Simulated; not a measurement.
# HfNi2Sn, r2SCAN: a self-consistent calculation at fixed positions

Program: an electronic-structure code (development build), plane waves with its own PAW datasets. The cell is a known structure type with other elements put in, at an estimated volume. It was generated, and needn't be a real material.

## Input

Lengths are in Å, energies in eV and positions fractional. Keys for the starting density, mixing and convergence are left out.

```yaml
crystal:
  lattice:
    - [0.0, 3.116726, 3.116726]
    - [3.116726, 0.0, 3.116726]
    - [3.116726, 3.116726, 0.0]
  atoms:
    - { symbol: Hf, position: [0.0, 0.0, 0.0] }
    - { symbol: Ni, position: [0.25, 0.25, 0.25] }
    - { symbol: Ni, position: [0.75, 0.75, 0.75] }
    - { symbol: Sn, position: [0.5, 0.5, 0.5] }
kpoints:
  mp_grid: { grid: [5, 5, 5], shift: [0.0, 0.0, 0.0] }
magnetization:
  spin_polarized: false
scf:
  occupations: { method: fermi_dirac, width: 0.0695 }
  lower_state_search: "off"
hamiltonian:
  pseudopotentials: { kind: paw }
  xc: r2scan
basis:
  ecutwfc: 500
```

## Result

- Free energy: -33464.2269 eV per cell, -8366.0567 eV per atom (its zero depends on the PAW datasets)
- Energy extrapolated to zero smearing: -33464.2185 eV per cell
- Valence electrons: 76
- k-points at the start of the run: 10
- Spin: not polarised

Electrons near each atom are the smooth valence density's integral over a sphere (radii in Å: Hf 1.40, Ni 1.38, Sn 1.40). The spheres may overlap, only waves up to 11 Å⁻¹ are summed, and the values aren't ionic charges.

| Atom | Electrons |
|---|---|
| Hf 1 | 23.98 |
| Ni 2 | 17.90 |
| Ni 3 | 17.90 |
| Sn 4 | 12.41 |

Long-wave Fourier components of the smooth valence density, as its integral over the cell times exp(-iG·r), in electrons:

| h k l | d, Å | Re | Im |
|---|---|---|---|
| 0 0 1 | 3.599 | 9.93 | 0.00 |
| 0 1 0 | 3.599 | 9.93 | 0.00 |
| 1 0 0 | 3.599 | 9.93 | 0.00 |
| 1 1 1 | 3.599 | 9.93 | 0.00 |
| 0 1 1 | 3.117 | -1.63 | 0.00 |
| 1 0 1 | 3.117 | -1.63 | 0.00 |
| 1 1 0 | 3.117 | -1.63 | 0.00 |
| 0 1 -1 | 2.204 | 42.0 | 0.00 |
| 1 0 -1 | 2.204 | 42.0 | 0.00 |
| 1 1 2 | 2.204 | 42.0 | 0.00 |
| 1 2 1 | 2.204 | 42.0 | 0.00 |
| 1 -1 0 | 2.204 | 42.0 | 0.00 |
| 2 1 1 | 2.204 | 42.0 | 0.00 |
| 0 1 2 | 1.879 | 6.45 | 0.00 |

This state isn't known to be the ground state.
